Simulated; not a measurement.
# H4Ba2Ga4, r2SCAN: a self-consistent calculation at fixed positions

Program: an electronic-structure code (development build), plane waves with its own PAW datasets. The cell is a slab in vacuum. It was generated, and needn't be a real material.

## Input

Lengths are in Å, energies in eV and positions fractional. Keys for the starting density, mixing and convergence are left out.

```yaml
crystal:
  lattice:
    - [4.695319, 0.0, 0.0]
    - [0.079578, 5.079235, 0.0]
    - [0.0, 0.0, 16.64119]
  atoms:
    - { symbol: H, position: [0.74946, 0.066142, 0.202664] }
    - { symbol: H, position: [0.275535, 0.016421, 0.449596] }
    - { symbol: H, position: [0.757362, 0.872215, 0.038798] }
    - { symbol: H, position: [0.264213, 0.809039, 0.285097] }
    - { symbol: Ba, position: [0.262412, 0.961979, 0.123149] }
    - { symbol: Ba, position: [0.783093, 0.902459, 0.368585] }
    - { symbol: Ga, position: [0.763148, 0.41376, 0.206825] }
    - { symbol: Ga, position: [0.281707, 0.358715, 0.445144] }
    - { symbol: Ga, position: [0.752929, 0.513634, 0.041156] }
    - { symbol: Ga, position: [0.263085, 0.464421, 0.286069] }
kpoints:
  mp_grid: { grid: [4, 4, 1], shift: [0.0, 0.0, 0.0] }
magnetization:
  spin_polarized: false
scf:
  occupations: { method: gaussian, width: 0.0306 }
  lower_state_search: "off"
hamiltonian:
  pseudopotentials: { kind: paw }
  xc: r2scan
basis:
  ecutwfc: 500
```

## Result

- Free energy: -27155.3800 eV per cell, -2715.5380 eV per atom (its zero depends on the PAW datasets)
- Energy extrapolated to zero smearing: -27155.3786 eV per cell
- Valence electrons: 76
- k-points at the start of the run: 10
- Spin: not polarised

Electrons near each atom are the smooth valence density's integral over a sphere (radii in Å: H 0.66, Ba 1.40, Ga 1.40). The spheres may overlap, only waves up to 11 Å⁻¹ are summed, and the values aren't ionic charges.

| Atom | Electrons |
|---|---|
| H 1 | 0.66 |
| H 2 | 0.65 |
| H 3 | 0.64 |
| H 4 | 0.66 |
| Ba 5 | 7.32 |
| Ba 6 | 7.32 |
| Ga 7 | 11.99 |
| Ga 8 | 11.83 |
| Ga 9 | 11.75 |
| Ga 10 | 12.03 |

Long-wave Fourier components of the smooth valence density, as its integral over the cell times exp(-iG·r), in electrons:

| h k l | d, Å | Re | Im |
|---|---|---|---|
| 0 0 1 | 16.641 | 1.33 | -48.6 |
| 0 0 2 | 8.321 | -2.02 | 0.73 |
| 0 0 3 | 5.547 | 1.90 | -10.3 |
| 0 1 0 | 5.079 | -24.8 | -9.84 |
| 0 1 1 | 4.858 | -9.68 | 22.5 |
| 0 1 -1 | 4.858 | 3.01 | -8.50 |
| 1 0 0 | 4.695 | -1.40 | 0.12 |
| 1 0 1 | 4.518 | 0.83 | 20.3 |
| 1 0 -1 | 4.518 | 2.60 | 19.8 |
| 0 1 2 | 4.335 | 4.65 | 1.23 |
| 0 1 -2 | 4.335 | 0.94 | 0.88 |
| 0 0 4 | 4.160 | 9.60 | 1.43 |
| 1 0 2 | 4.089 | 11.6 | 0.36 |
| 1 0 -2 | 4.089 | -14.6 | 2.11 |

This state isn't known to be the ground state.
